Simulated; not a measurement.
# Ag2Se4Ti2, LDA with spin-orbit coupling: a self-consistent calculation at fixed positions

Program: an electronic-structure code (development build), plane waves with its own PAW datasets. The cell is a known structure type with other elements put in, at an estimated volume. It was generated, and needn't be a real material.

## Input

Lengths are in Å, energies in eV and positions fractional. Keys for the starting density, mixing and convergence are left out.

```yaml
crystal:
  lattice:
    - [0.0, 5.936085, 0.0]
    - [5.936085, 0.0, 0.0]
    - [2.968043, 2.968043, -5.357028]
  atoms:
    - { symbol: Ag, position: [0.0, 0.0, 0.0] }
    - { symbol: Ag, position: [0.75, 0.25, 0.5] }
    - { symbol: Se, position: [0.375, 0.395, 0.75] }
    - { symbol: Se, position: [0.605, 0.125, 0.25] }
    - { symbol: Se, position: [0.875, 0.855, 0.75] }
    - { symbol: Se, position: [0.145, 0.625, 0.25] }
    - { symbol: Ti, position: [0.5, 0.5, 0.0], spin: 1, spin_axis: [0.0, 1.0, 0.0] }
    - { symbol: Ti, position: [0.25, 0.75, 0.5], spin: 1, spin_axis: [0.0, 1.0, 0.0] }
kpoints:
  mp_grid: { grid: [4, 4, 4], shift: [0.0, 0.0, 0.0] }
magnetization:
  noncollinear: true
  spin_orbit: true
scf:
  occupations: { method: fermi_dirac, width: 0.015 }
hamiltonian:
  pseudopotentials: { kind: paw_fr }
  xc: lda
basis:
  ecutwfc: 420
```

## Result

- Free energy: -41359.2125 eV per cell, -5169.9016 eV per atom (its zero depends on the PAW datasets)
- Energy extrapolated to zero smearing: -41359.2115 eV per cell
- Valence electrons: 126
- k-points at the start of the run: 26
- Spin: spinor wavefunctions
- Total spin moment of the cell: about (0.0, 1.9, 0.0) μB

Electrons near each atom are the smooth valence density's integral over a sphere (radii in Å: Ag 1.40, Se 1.40, Ti 1.40). The spheres may overlap, only waves up to 11 Å⁻¹ are summed, and the values aren't ionic charges. The spin moments are the program's own, under a smooth weight round each atom that overlaps its neighbours', so an atom can show some of a neighbour's spin and they needn't add up to the total.

| Atom | Electrons | Spin moment (x, y, z), μB |
|---|---|---|
| Ag 1 | 18.17 | 0.00, 0.00, 0.00 |
| Ag 2 | 18.17 | 0.00, 0.00, 0.00 |
| Se 3 | 15.22 | 0.00, 0.00, 0.00 |
| Se 4 | 15.22 | 0.00, 0.00, 0.00 |
| Se 5 | 15.22 | 0.00, 0.00, 0.00 |
| Se 6 | 15.22 | 0.00, 0.00, 0.00 |
| Ti 7 | 11.07 | 0.00, 0.71, 0.00 |
| Ti 8 | 11.07 | 0.00, 0.71, 0.00 |

Long-wave Fourier components of the smooth valence density, as its integral over the cell times exp(-iG·r), in electrons:

| h k l | d, Å | Re | Im |
|---|---|---|---|
| 0 1 0 | 5.192 | 4.06 | -4.06 |
| 1 0 0 | 5.192 | 4.06 | 4.06 |
| 0 1 1 | 5.192 | 4.06 | 4.06 |
| 1 0 1 | 5.192 | 4.06 | -4.06 |
| 1 1 0 | 3.304 | 42.5 | 45.9 |
| 1 1 2 | 3.304 | 42.5 | -45.9 |
| 1 -1 1 | 3.304 | 42.5 | 45.9 |
| 1 -1 -1 | 3.304 | 42.5 | -45.9 |
| 0 1 -1 | 3.060 | 7.36 | 7.36 |
| 1 0 -1 | 3.060 | 7.36 | -7.36 |
| 0 1 2 | 3.060 | 7.36 | -7.36 |
| 1 0 2 | 3.060 | 7.36 | 7.36 |
| 0 2 1 | 2.968 | -3.10 | 0.00 |
| 2 0 1 | 2.968 | -3.10 | 0.00 |

This state isn't known to be the ground state.
